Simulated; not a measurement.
# GeBaP2O8, a composed functional: a self-consistent calculation at fixed positions

Program: an electronic-structure code (development build), plane waves with its own PAW datasets. The cell is a known structure type with other elements put in, at an estimated volume, with no exact symmetry. It was generated, and needn't be a real material.

## Input

Lengths are in Å, energies in eV and positions fractional. Keys for the starting density, mixing and convergence are left out.

```yaml
crystal:
  lattice:
    - [3.91799223, 2.54055148, 0.05580313]
    - [3.83669584, -2.41294368, 0.03762062]
    - [0.55831334, -0.01686168, -7.46119145]
  atoms:
    - { symbol: Ge, position: [0.956608, 0.008923, 0.996793] }
    - { symbol: Ba, position: [0.010507, 0.961386, 0.514903] }
    - { symbol: P, position: [0.376166, 0.380045, 0.789833] }
    - { symbol: P, position: [0.648677, 0.606102, 0.169817] }
    - { symbol: O, position: [0.199497, 0.247721, 0.925784] }
    - { symbol: O, position: [0.793737, 0.774828, 0.053627] }
    - { symbol: O, position: [0.298963, 0.322902, 0.608903] }
    - { symbol: O, position: [0.693953, 0.68487, 0.358958] }
    - { symbol: O, position: [0.751745, 0.22743, 0.822681] }
    - { symbol: O, position: [0.746929, 0.255671, 0.179819] }
    - { symbol: O, position: [0.285099, 0.790845, 0.188882] }
    - { symbol: O, position: [0.261016, 0.722761, 0.794564] }
kpoints:
  mp_grid: { grid: [4, 5, 3], shift: [0.5, 0.5, 0.0] }
magnetization:
  spin_polarized: false
scf:
  occupations: { method: fermi_dirac }
  lower_state_search: "off"
hamiltonian:
  pseudopotentials: { kind: paw }
  xc: { exchange: rpbe, correlation: pbe }
basis:
  ecutwfc: 420
```

## Result

- Free energy: -16333.2473 eV per cell, -1361.1039 eV per atom (its zero depends on the PAW datasets)
- Energy extrapolated to zero smearing: -16333.2473 eV per cell
- Valence electrons: 82
- k-points at the start of the run: 30
- Spin: not polarised

Electrons near each atom are the smooth valence density's integral over a sphere (radii in Å: Ge 1.40, Ba 1.40, P 1.39, O 0.95). The spheres may overlap, only waves up to 11 Å⁻¹ are summed, and the values aren't ionic charges.

| Atom | Electrons |
|---|---|
| Ge 1 | 15.78 |
| Ba 2 | 7.45 |
| P 3 | 10.56 |
| P 4 | 10.81 |
| O 5 | 6.00 |
| O 6 | 6.29 |
| O 7 | 5.97 |
| O 8 | 5.94 |
| O 9 | 6.05 |
| O 10 | 6.10 |
| O 11 | 5.93 |
| O 12 | 6.12 |

Long-wave Fourier components of the smooth valence density, as the integral over the cell of the density times exp(-iG·r), in electrons:

| h k l | d, Å | Re | Im |
|---|---|---|---|
| 0 0 1 | 7.467 | 18.7 | 1.33 |
| 1 0 0 | 4.235 | 10.8 | 2.82 |
| 0 1 0 | 4.109 | 9.68 | 0.41 |
| 1 1 0 | 3.868 | 18.1 | 2.41 |
| 0 0 2 | 3.734 | 4.79 | -1.03 |
| 1 0 1 | 3.730 | 22.7 | 7.47 |
| 0 1 1 | 3.661 | 21.5 | -2.52 |
| 1 0 -1 | 3.639 | -5.03 | 3.82 |
| 0 1 -1 | 3.542 | -3.42 | -1.11 |
| 1 1 1 | 3.526 | -1.17 | 1.78 |
| 1 1 -1 | 3.350 | 19.5 | -0.68 |
| 1 0 2 | 2.841 | 14.1 | 3.82 |
| 0 1 2 | 2.818 | 13.9 | -2.14 |
| 1 1 2 | 2.775 | -1.08 | 3.23 |

This state isn't known to be the ground state.
